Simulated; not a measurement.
# Eu4, PBE: a self-consistent calculation at fixed positions

Program: an electronic-structure code (development build), plane waves with its own PAW datasets. The cell is strained, with displaced atoms. It was generated, and needn't be a real material.

## Input

Lengths are in Å, energies in eV and positions fractional. Keys for the starting density, mixing and convergence are left out.

```yaml
crystal:
  lattice:
    - [-2.271652, 6.939429, 2.376619]
    - [2.392091, 2.359943, 7.109895]
    - [2.276374, 2.292104, -2.30878]
  atoms:
    - { symbol: Eu, position: [0.041633, 0.952448, 0.938134] }
    - { symbol: Eu, position: [0.49755, 0.497454, 0.987377] }
    - { symbol: Eu, position: [0.475363, 0.99101, 0.484652] }
    - { symbol: Eu, position: [0.023247, 0.490371, 0.509667] }
kpoints:
  mp_grid: { grid: [3, 3, 5], shift: [0.0, 0.5, 0.5] }
magnetization:
  spin_polarized: true
scf:
  occupations: { method: fermi_dirac, width: 0.0632 }
hamiltonian:
  pseudopotentials: { kind: paw }
  xc: pbe
basis:
  ecutwfc: 420
```

## Result

- Free energy: -35065.5604 eV per cell, -8766.3901 eV per atom (its zero depends on the PAW datasets)
- Energy extrapolated to zero smearing: -35065.5155 eV per cell
- Valence electrons: 68
- k-points at the start of the run: 23
- Spin: collinear
- Total spin moment of the cell: about 29.7 μB

Electrons near each atom are the smooth valence density's integral over a sphere (radii in Å: Eu 1.40). The spheres may overlap, only waves up to 11 Å⁻¹ are summed, and the values aren't ionic charges. The spin moments are the program's own, from other spheres that don't overlap.

| Atom | Electrons | Spin moment, μB |
|---|---|---|
| Eu 1 | 14.75 | 7.08 |
| Eu 2 | 14.74 | 7.08 |
| Eu 3 | 14.74 | 7.06 |
| Eu 4 | 14.74 | 7.08 |

Long-wave Fourier components of the smooth valence density, as its integral over the cell times exp(-iG·r), in electrons:

| h k l | d, Å | Re | Im |
|---|---|---|---|
| 0 1 0 | 6.669 | -0.65 | 4.08 |
| 1 1 0 | 6.640 | 0.37 | -0.83 |
| 1 0 0 | 6.519 | -0.48 | -8.47 |
| 1 2 0 | 3.869 | -0.23 | -0.09 |
| 1 -1 0 | 3.797 | -1.47 | -4.88 |
| 2 1 0 | 3.781 | -0.74 | 3.64 |
| 0 1 -1 | 3.768 | -0.10 | 1.53 |
| 1 0 1 | 3.748 | -0.15 | 5.53 |
| 0 0 1 | 3.738 | -0.81 | 4.80 |
| 0 2 0 | 3.334 | 40.2 | 8.73 |
| 2 2 0 | 3.320 | 40.9 | 3.96 |
| 1 -1 1 | 3.272 | 40.8 | -1.69 |
| 1 1 1 | 3.262 | 39.9 | 7.06 |
| 2 0 0 | 3.259 | 39.2 | -4.69 |

This state isn't known to be the ground state.
